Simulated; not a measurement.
# Ba2TiClO2, PBE +U: a self-consistent calculation at fixed positions

Program: an electronic-structure code (development build), plane waves with its own PAW datasets. The cell is a known structure type with other elements put in, at an estimated volume. It was generated, and needn't be a real material.

## Input

Lengths are in Å, energies in eV and positions fractional. Keys for the starting density, mixing and convergence are left out.

```yaml
crystal:
  lattice:
    - [2.154083, 3.730979, 0.0]
    - [-2.154083, 3.730979, 0.0]
    - [0.0, -2.487319, 9.621971]
  atoms:
    - { symbol: Ba, position: [0.255, 0.255, 0.765] }
    - { symbol: Ba, position: [0.745, 0.745, 0.235] }
    - { symbol: Ti, position: [0.5, 0.5, 0.5] }
    - { symbol: Cl, position: [0.0, 0.0, 0.0] }
    - { symbol: O, position: [0.437, 0.437, 0.311] }
    - { symbol: O, position: [0.563, 0.563, 0.689] }
kpoints:
  mp_grid: { grid: [5, 5, 2], shift: [0.0, 0.0, 0.0] }
magnetization:
  spin_polarized: true
  magnetic_field: -4.92
scf:
  occupations: { method: fermi_dirac, width: 0.0256 }
hamiltonian:
  pseudopotentials: { kind: paw }
  xc: pbe
  hubbard:
    projectors: all-electron-ortho-atomic
    sites: [{ species: Ti, l: d, u_eff: 2.88 }]
basis:
  ecutwfc: 420
```

## Result

- Free energy: -16619.7666 eV per cell, -2769.9611 eV per atom (its zero depends on the PAW datasets)
- Energy extrapolated to zero smearing: -16619.7666 eV per cell
- Valence electrons: 51
- k-points at the start of the run: 18
- Spin: collinear
- Total spin moment of the cell: about -1.0 μB

Electrons near each atom are the smooth valence density's integral over a sphere (radii in Å: Ba 1.40, Ti 1.40, Cl 1.28, O 0.95). The spheres may overlap, only waves up to 11 Å⁻¹ are summed, and the values aren't ionic charges. The spin moments are the program's own, from other spheres that don't overlap.

| Atom | Electrons | Spin moment, μB |
|---|---|---|
| Ba 1 | 7.41 | 0.00 |
| Ba 2 | 7.41 | 0.00 |
| Ti 3 | 11.51 | -0.57 |
| Cl 4 | 6.22 | 0.00 |
| O 5 | 5.73 | 0.02 |
| O 6 | 5.73 | 0.02 |

Eigenvalues of the Hubbard occupation matrices (spin up; spin down):

- Ti 3 3d: 0.03 0.06 0.14 0.14 0.40; 0.05 0.15 0.15 0.45 0.96

Long-wave Fourier components of the smooth valence density, as its integral over the cell times exp(-iG·r), in electrons:

| h k l | d, Å | Re | Im |
|---|---|---|---|
| 0 0 1 | 9.622 | -7.53 | 0.00 |
| 0 0 2 | 4.811 | -5.17 | 0.00 |
| 1 1 -1 | 3.700 | -13.5 | 0.00 |
| 0 1 0 | 3.700 | -13.5 | 0.00 |
| 1 0 0 | 3.700 | -13.5 | 0.00 |
| 1 1 0 | 3.612 | 10.4 | 0.00 |
| 0 1 -1 | 3.612 | 10.5 | 0.00 |
| 1 0 -1 | 3.612 | 10.5 | 0.00 |
| 1 1 -2 | 3.314 | 19.7 | 0.00 |
| 0 1 1 | 3.314 | 19.7 | 0.00 |
| 1 0 1 | 3.314 | 19.7 | 0.00 |
| 0 0 3 | 3.207 | 2.65 | 0.00 |
| 0 1 -2 | 3.134 | -1.05 | 0.00 |
| 1 0 -2 | 3.134 | -1.05 | 0.00 |

This state isn't known to be the ground state.
